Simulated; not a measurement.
# B2Ni2Ce, PBE: a self-consistent calculation at fixed positions

Program: an electronic-structure code (development build), plane waves with its own PAW datasets. The cell is a known structure type with other elements put in, then strained and with its atoms displaced. It was generated, and needn't be a real material.

## Input

Lengths are in Å, energies in eV and positions fractional. Keys for the starting density, mixing and convergence are left out.

```yaml
crystal:
  lattice:
    - [0.011442, 3.716254, 0.026059]
    - [3.68722, 0.011442, 0.007666]
    - [1.840231, 1.832914, -4.370368]
  atoms:
    - { symbol: B, position: [0.390834, 0.412105, 0.239638] }
    - { symbol: B, position: [0.609307, 0.644399, 0.728794] }
    - { symbol: Ni, position: [0.724511, 0.226925, 0.513242], spin: 2.0 }
    - { symbol: Ni, position: [0.284189, 0.733885, 0.511659], spin: 2.0 }
    - { symbol: Ce, position: [0.997203, 0.968398, 0.001711], spin: 1.0 }
kpoints:
  mp_grid: { grid: [5, 5, 4], shift: [0.0, 0.0, 0.0] }
magnetization:
  spin_polarized: true
scf:
  occupations: { method: fermi_dirac, width: 0.0205 }
hamiltonian:
  pseudopotentials: { kind: paw }
  xc: pbe
basis:
  ecutwfc: 420
```

## Result

- Free energy: -18567.9609 eV per cell, -3713.5922 eV per atom (its zero depends on the PAW datasets)
- Energy extrapolated to zero smearing: -18567.9566 eV per cell
- Valence electrons: 54
- k-points at the start of the run: 51
- Spin: collinear, with every site's spin moment under 0.01 μB

Electrons near each atom are the smooth valence density's integral over a sphere (radii in Å: B 1.15, Ni 1.38, Ce 1.40). The spheres may overlap, only waves up to 11 Å⁻¹ are summed, and the values aren't ionic charges.

| Atom | Electrons |
|---|---|
| B 1 | 2.76 |
| B 2 | 3.00 |
| Ni 3 | 18.22 |
| Ni 4 | 18.30 |
| Ce 5 | 9.50 |

Long-wave Fourier components of the smooth valence density, as its integral over the cell times exp(-iG·r), in electrons:

| h k l | d, Å | Re | Im |
|---|---|---|---|
| 0 0 1 | 4.387 | -23.8 | 2.35 |
| 1 0 0 | 3.439 | -2.36 | 0.25 |
| 1 0 1 | 3.405 | 8.82 | -0.73 |
| 0 1 0 | 3.404 | 3.68 | 1.66 |
| 0 1 1 | 3.394 | 2.88 | 1.23 |
| 1 1 1 | 2.625 | -19.3 | 0.09 |
| 1 -1 0 | 2.609 | -19.2 | 3.56 |
| 1 0 -1 | 2.314 | 7.99 | 0.20 |
| 0 1 -1 | 2.296 | 2.79 | 0.07 |
| 0 1 2 | 2.287 | 3.86 | 0.43 |
| 1 0 2 | 2.283 | -0.42 | 1.01 |
| 1 1 0 | 2.266 | 24.9 | 2.58 |
| 1 -1 -1 | 2.249 | 24.7 | -2.05 |
| 1 1 2 | 2.240 | 24.1 | -0.92 |

This state isn't known to be the ground state. An open f shell has many self-consistent states, and a run often ends in a higher one.
